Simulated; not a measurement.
# La2Re2I6, PBE: a self-consistent calculation at fixed positions

Program: an electronic-structure code (development build), plane waves with its own PAW datasets. The cell is a known structure type with other elements put in, then strained and with its atoms displaced. It was generated, and needn't be a real material.

## Input

Lengths are in Å, energies in eV and positions fractional. Keys for the starting density, mixing and convergence are left out.

```yaml
crystal:
  lattice:
    - [3.791869, 2.264863, 5.970592]
    - [-3.445184, 2.178664, 5.788723]
    - [0.098691, -4.300964, 5.829237]
  atoms:
    - { symbol: La, position: [0.245372, 0.253925, 0.252484] }
    - { symbol: La, position: [0.750281, 0.756872, 0.74911] }
    - { symbol: Re, position: [0.004505, 0.000954, 0.004724] }
    - { symbol: Re, position: [0.506561, 0.484163, 0.509832] }
    - { symbol: I, position: [0.755187, 0.720124, 0.236828] }
    - { symbol: I, position: [0.244082, 0.770827, 0.723952] }
    - { symbol: I, position: [0.72652, 0.256768, 0.755445] }
    - { symbol: I, position: [0.225359, 0.276146, 0.746285] }
    - { symbol: I, position: [0.738911, 0.227394, 0.272676] }
    - { symbol: I, position: [0.249281, 0.751892, 0.251932] }
kpoints:
  mp_grid: { grid: [3, 3, 3], shift: [0.0, 0.5, 0.5] }
magnetization:
  spin_polarized: false
scf:
  occupations: { method: fermi_dirac }
  lower_state_search: "off"
hamiltonian:
  pseudopotentials: { kind: paw }
  xc: pbe
basis:
  ecutwfc: 420
```

## Result

- Free energy: -79309.4591 eV per cell, -7930.9459 eV per atom (its zero depends on the PAW datasets)
- Energy extrapolated to zero smearing: -79309.3328 eV per cell
- Valence electrons: 154
- k-points at the start of the run: 14
- Spin: not polarised

Electrons near each atom are the smooth valence density's integral over a sphere (radii in Å: La 1.40, Re 1.40, I 1.40). The spheres may overlap, only waves up to 11 Å⁻¹ are summed, and the values aren't ionic charges.

| Atom | Electrons |
|---|---|
| La 1 | 8.13 |
| La 2 | 8.13 |
| Re 3 | 14.01 |
| Re 4 | 14.31 |
| I 5 | 15.24 |
| I 6 | 15.32 |
| I 7 | 15.34 |
| I 8 | 15.27 |
| I 9 | 15.37 |
| I 10 | 15.28 |

Long-wave Fourier components of the smooth valence density, as its integral over the cell times exp(-iG·r), in electrons:

| h k l | d, Å | Re | Im |
|---|---|---|---|
| 1 0 0 | 6.103 | 0.46 | 0.15 |
| 0 0 1 | 6.084 | -3.47 | 0.41 |
| 1 1 1 | 5.857 | -4.81 | -1.21 |
| 0 1 0 | 5.832 | -1.33 | -1.37 |
| 1 1 0 | 5.274 | 37.4 | 1.60 |
| 1 0 1 | 5.189 | 37.0 | 1.44 |
| 0 1 1 | 5.042 | 36.6 | 0.51 |
| 1 0 -1 | 3.763 | 7.76 | 1.57 |
| 2 1 1 | 3.709 | 7.63 | -5.50 |
| 0 1 -1 | 3.688 | 6.25 | 2.53 |
| 1 1 2 | 3.618 | 6.56 | 0.25 |
| 1 -1 0 | 3.614 | 6.27 | -3.57 |
| 1 2 1 | 3.536 | 7.87 | -5.18 |
| 2 1 0 | 3.224 | -7.06 | -1.51 |

This state isn't known to be the ground state.
